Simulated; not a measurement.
# Ti2Ge2Gd2, PBE: a self-consistent calculation at fixed positions

Program: an electronic-structure code (development build), plane waves with its own PAW datasets. The cell matches entry 1522057 of the Crystallography Open Database, at 1.033 times its volume per atom.

## Input

Lengths are in Å, energies in eV and positions fractional. Keys for the starting density, mixing and convergence are left out.

```yaml
crystal:
  lattice:
    - [4.11345905, 0.0, 0.0]
    - [0.0, 4.11345905, 0.0]
    - [0.0, 0.0, 7.80940554]
  atoms:
    - { symbol: Ti, position: [0.75, 0.25, 0.0] }
    - { symbol: Ti, position: [0.25, 0.75, 0.0] }
    - { symbol: Ge, position: [0.25, 0.25, 0.237] }
    - { symbol: Ge, position: [0.75, 0.75, 0.763] }
    - { symbol: Gd, position: [0.25, 0.25, 0.652] }
    - { symbol: Gd, position: [0.75, 0.75, 0.348] }
kpoints:
  mp_grid: { grid: [5, 5, 3], shift: [0.5, 0.5, 0.0] }
magnetization:
  spin_polarized: true
scf:
  occupations: { method: gaussian, width: 0.246 }
hamiltonian:
  pseudopotentials: { kind: paw }
  xc: pbe
basis:
  ecutwfc: 420
```

## Result

- Free energy: -32257.9683 eV per cell, -5376.3280 eV per atom (its zero depends on the PAW datasets)
- Energy extrapolated to zero smearing: -32257.8938 eV per cell
- Valence electrons: 88
- k-points at the start of the run: 12
- Spin: collinear
- Total spin moment of the cell: about 14.1 μB

Electrons near each atom are the smooth valence density's integral over a sphere (radii in Å: Ti 1.40, Ge 1.40, Gd 1.40). The spheres may overlap, only waves up to 11 Å⁻¹ are summed, and the values aren't ionic charges. The spin moments are the program's own, from other spheres that don't overlap.

| Atom | Electrons | Spin moment, μB |
|---|---|---|
| Ti 1 | 10.81 | -0.39 |
| Ti 2 | 10.81 | -0.39 |
| Ge 3 | 13.12 | -0.03 |
| Ge 4 | 13.12 | -0.03 |
| Gd 5 | 15.70 | 7.13 |
| Gd 6 | 15.70 | 7.13 |

Long-wave Fourier components of the smooth valence density, as its integral over the cell times exp(-iG·r), in electrons:

| h k l | d, Å | Re | Im |
|---|---|---|---|
| 0 0 1 | 7.809 | 5.38 | 0.00 |
| 0 0 2 | 3.905 | -13.0 | 0.00 |
| 0 1 1 | 3.639 | -1.73 | 0.00 |
| 0 1 -1 | 3.639 | 1.73 | 0.00 |
| 1 0 1 | 3.639 | -1.73 | 0.00 |
| 1 0 -1 | 3.639 | 1.73 | 0.00 |
| 1 1 0 | 2.909 | -25.2 | 0.00 |
| 1 -1 0 | 2.909 | 25.2 | 0.00 |
| 0 1 2 | 2.832 | -21.5 | 0.00 |
| 0 1 -2 | 2.832 | 21.5 | 0.00 |
| 1 0 2 | 2.832 | -21.5 | 0.00 |
| 1 0 -2 | 2.832 | 21.5 | 0.00 |
| 1 1 1 | 2.726 | 22.9 | 0.00 |
| 1 1 -1 | 2.726 | 22.9 | 0.00 |

This state isn't known to be the ground state.
